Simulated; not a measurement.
# LiBr, a composed functional: a self-consistent calculation at fixed positions

Program: an electronic-structure code (development build), plane waves with its own PAW datasets. The cell matches entry 9008664 of the Crystallography Open Database, at 1.007 times its volume per atom.

## Input

Lengths are in Å, energies in eV and positions fractional. Keys for the starting density, mixing and convergence are left out.

```yaml
crystal:
  lattice:
    - [0.0, 2.756927, 2.756927]
    - [2.756927, 0.0, 2.756927]
    - [2.756927, 2.756927, 0.0]
  atoms:
    - { symbol: Li, position: [0.0, 0.0, 0.0] }
    - { symbol: Br, position: [0.5, 0.5, 0.5] }
kpoints:
  mp_grid: { grid: [3, 3, 3], shift: [0, 0, 0] }
magnetization:
  spin_polarized: false
scf:
  occupations: { method: cold, width: 0.0759 }
hamiltonian:
  pseudopotentials: { kind: paw }
  xc:
    exchange: pbe
    correlation: pbe
    exx: { coeff: 0.267, omega: 0.245 }
basis:
  ecutwfc: 420
```

## Result

The hybrid ran on the mesh above. Its free energy and density were then corrected to a 6×6×6 mesh, by adding the change that a PBE run showed between the two meshes.

- Free energy: -2993.1802 eV per cell, -1496.5901 eV per atom (its zero depends on the PAW datasets)
- Valence electrons: 10
- k-points at the start of the run: 4
- Spin: not polarised

Electrons near each atom are the smooth valence density's integral over a sphere (radii in Å: Li 1.40, Br 1.40). The spheres may overlap, only waves up to 11 Å⁻¹ are summed, and the values aren't ionic charges.

| Atom | Electrons |
|---|---|
| Li 1 | 2.50 |
| Br 2 | 6.15 |

Long-wave Fourier components of the smooth valence density, as its integral over the cell times exp(-iG·r), in electrons:

| h k l | d, Å | Re | Im |
|---|---|---|---|
| 0 0 1 | 3.183 | -1.36 | 0.00 |
| 0 1 0 | 3.183 | -1.36 | 0.00 |
| 1 0 0 | 3.183 | -1.36 | 0.00 |
| 1 1 1 | 3.183 | -1.36 | 0.00 |
| 0 1 1 | 2.757 | 4.14 | 0.00 |
| 1 0 1 | 2.757 | 4.14 | 0.00 |
| 1 1 0 | 2.757 | 4.14 | 0.00 |
| 1 2 1 | 1.949 | 2.09 | 0.00 |
| 2 1 1 | 1.949 | 2.09 | 0.00 |
| 0 1 -1 | 1.949 | 2.09 | 0.00 |
| 1 0 -1 | 1.949 | 2.09 | 0.00 |
| 1 1 2 | 1.949 | 2.09 | 0.00 |
| 1 -1 0 | 1.949 | 2.09 | 0.00 |
| 0 1 2 | 1.663 | 1.27 | 0.00 |

This state isn't known to be the ground state.
